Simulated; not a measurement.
# CeO3V, r2SCAN +U with spin-orbit coupling: a self-consistent calculation at fixed positions

Program: an electronic-structure code (development build), plane waves with its own PAW datasets. The cell is a known structure type with other elements put in, then strained and with its atoms displaced. It was generated, and needn't be a real material.

## Input

Lengths are in Å, energies in eV and positions fractional. Keys for the starting density, mixing and convergence are left out.

```yaml
crystal:
  lattice:
    - [3.925736, -0.037961, -0.002704]
    - [-0.037961, 3.888452, -0.011741]
    - [-0.002704, -0.011741, 3.959735]
  atoms:
    - { symbol: Ce, position: [0.982865, 0.992594, 0.020182], spin: 1, spin_axis: [-0.00068, -0.00297, 1.0] }
    - { symbol: O, position: [0.513292, 0.508203, 0.001348] }
    - { symbol: O, position: [0.974946, 0.500352, 0.471348] }
    - { symbol: O, position: [0.434002, 0.018314, 0.461316] }
    - { symbol: V, position: [0.487685, 0.461829, 0.52462], spin: 2, spin_axis: [-0.00068, -0.00297, 1.0] }
kpoints:
  mp_grid: { grid: [5, 5, 5], shift: [0.5, 0.0, 0.5] }
magnetization:
  noncollinear: true
  spin_orbit: true
scf:
  occupations: { method: fermi_dirac }
hamiltonian:
  pseudopotentials: { kind: paw_fr }
  xc: r2scan
  hubbard:
    projectors: all-electron-ortho-atomic
    sites:
      - { species: Ce, l: f, u_eff: 4.87 }
      - { species: V, l: d, u_eff: 5.87 }
basis:
  ecutwfc: 500
```

## Result

- Free energy: -11200.3913 eV per cell, -2240.0783 eV per atom (its zero depends on the PAW datasets)
- Energy extrapolated to zero smearing: -11200.3913 eV per cell
- Valence electrons: 43
- k-points at the start of the run: 125
- Spin: spinor wavefunctions
- Total spin moment of the cell: about (0.0, 0.0, 3.0) μB

Electrons near each atom are the smooth valence density's integral over a sphere (radii in Å: Ce 1.40, O 0.95, V 1.40). The spheres may overlap, only waves up to 11 Å⁻¹ are summed, and the values aren't ionic charges. The spin moments are the program's own, under a smooth weight round each atom that overlaps its neighbours', so an atom can show some of a neighbour's spin and they needn't add up to the total.

| Atom | Electrons | Spin moment (x, y, z), μB |
|---|---|---|
| Ce 1 | 9.14 | 0.00, 0.00, 0.93 |
| O 2 | 5.80 | 0.00, 0.00, 0.19 |
| O 3 | 5.80 | 0.00, 0.00, 0.21 |
| O 4 | 5.86 | 0.00, 0.00, 0.20 |
| V 5 | 13.38 | 0.00, -0.01, 1.68 |

Eigenvalues of the Hubbard occupation matrices (spin and orbital together):

- Ce 1 4f: 0.00 0.00 0.01 0.01 0.01 0.01 0.01 0.01 0.01 0.01 0.01 0.01 0.02 1.00
- V 5 3d: 0.07 0.08 0.10 0.12 0.19 0.21 0.22 0.24 0.98 0.99

Long-wave Fourier components of the smooth valence density, as the integral over the cell of the density times exp(-iG·r), in electrons:

| h k l | d, Å | Re | Im |
|---|---|---|---|
| 0 0 1 | 3.960 | -8.02 | -1.61 |
| 1 0 0 | 3.925 | -7.90 | -0.90 |
| 0 1 0 | 3.888 | -8.15 | -2.30 |
| 1 0 -1 | 2.790 | 7.02 | 3.92 |
| 1 -1 0 | 2.789 | 8.01 | -4.09 |
| 1 0 1 | 2.786 | 6.84 | 0.94 |
| 0 1 -1 | 2.783 | 7.01 | 4.67 |
| 0 1 1 | 2.766 | 7.33 | 0.81 |
| 1 1 0 | 2.736 | 7.06 | 0.49 |
| 1 -1 1 | 2.284 | 5.89 | 5.57 |
| 1 -1 -1 | 2.277 | 6.60 | 1.40 |
| 1 1 -1 | 2.256 | 7.25 | -2.68 |
| 1 1 1 | 2.245 | 5.88 | 1.53 |
| 0 0 2 | 1.980 | 15.3 | 0.36 |

This state isn't known to be the ground state. An open f shell has many self-consistent states, and a run often ends in a higher one.
